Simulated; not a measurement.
# Sr2Zn4In2Se4Tl2, PBE: a self-consistent calculation at fixed positions

Program: an electronic-structure code (development build), plane waves with its own PAW datasets. The cell is a stack of two films. It was generated, and needn't be a real material.

## Input

Lengths are in Å, energies in eV and positions fractional. Keys for the starting density, mixing and convergence are left out.

```yaml
crystal:
  lattice:
    - [6.375547, 0.008569, -0.010561]
    - [-1.361781, 6.169475, -0.054529]
    - [-0.016703, -0.092121, 9.97442]
  atoms:
    - { symbol: Sr, position: [0.329404, 0.068513, 0.211439] }
    - { symbol: Sr, position: [0.934864, 0.408468, 0.126094] }
    - { symbol: Zn, position: [0.848206, 0.919352, 0.329015] }
    - { symbol: Zn, position: [0.477665, 0.496348, 0.321768] }
    - { symbol: Zn, position: [0.427428, 0.556972, 0.048575] }
    - { symbol: Zn, position: [0.837173, 0.956376, 0.048267] }
    - { symbol: In, position: [0.835087, 0.024405, 0.825638] }
    - { symbol: In, position: [0.983437, 0.77844, 0.516141] }
    - { symbol: Se, position: [0.232795, 0.988733, 0.791943] }
    - { symbol: Se, position: [0.775978, 0.417107, 0.844751] }
    - { symbol: Se, position: [0.63223, 0.788789, 0.613007] }
    - { symbol: Se, position: [0.06974, 0.43435, 0.496787] }
    - { symbol: Tl, position: [0.334551, 0.519339, 0.818961] }
    - { symbol: Tl, position: [0.553409, 0.293347, 0.522403] }
kpoints:
  mp_grid: { grid: [3, 3, 2], shift: [0.0, 0.0, 0.0] }
magnetization:
  spin_polarized: false
scf:
  occupations: { method: fermi_dirac }
  lower_state_search: "off"
hamiltonian:
  pseudopotentials: { kind: paw }
  xc: pbe
basis:
  ecutwfc: 420
```

## Result

- Free energy: -76324.5471 eV per cell, -5451.7534 eV per atom (its zero depends on the PAW datasets)
- Energy extrapolated to zero smearing: -76324.4619 eV per cell
- Valence electrons: 184
- k-points at the start of the run: 10
- Spin: not polarised

Electrons near each atom are the smooth valence density's integral over a sphere (radii in Å: Sr 1.40, Zn 1.40, In 1.40, Se 1.40, Tl 1.40). The spheres may overlap, only waves up to 11 Å⁻¹ are summed, and the values aren't ionic charges.

| Atom | Electrons |
|---|---|
| Sr 1 | 8.01 |
| Sr 2 | 8.03 |
| Zn 3 | 11.20 |
| Zn 4 | 11.16 |
| Zn 5 | 11.22 |
| Zn 6 | 11.31 |
| In 7 | 11.61 |
| In 8 | 11.73 |
| Se 9 | 14.87 |
| Se 10 | 14.97 |
| Se 11 | 15.01 |
| Se 12 | 15.00 |
| Tl 13 | 11.29 |
| Tl 14 | 11.25 |

Long-wave Fourier components of the smooth valence density, as its integral over the cell times exp(-iG·r), in electrons:

| h k l | d, Å | Re | Im |
|---|---|---|---|
| 0 0 1 | 9.973 | -7.86 | 19.6 |
| 1 0 0 | 6.227 | 3.16 | 17.4 |
| 0 1 0 | 6.170 | -9.23 | 6.21 |
| 1 0 -1 | 5.299 | -0.66 | -1.05 |
| 0 1 -1 | 5.291 | 9.28 | -13.6 |
| 1 0 1 | 5.265 | -4.69 | -0.02 |
| 0 1 1 | 5.205 | 3.12 | -3.71 |
| 0 0 2 | 4.987 | 4.66 | 12.6 |
| 1 -1 0 | 4.945 | 27.3 | 10.6 |
| 1 -1 1 | 4.446 | 4.25 | -1.78 |
| 1 -1 -1 | 4.414 | -4.25 | 19.9 |
| 1 1 0 | 3.978 | 14.4 | 13.2 |
| 0 1 -2 | 3.914 | -34.0 | 8.34 |
| 1 0 -2 | 3.906 | 10.6 | 3.10 |

This state isn't known to be the ground state.
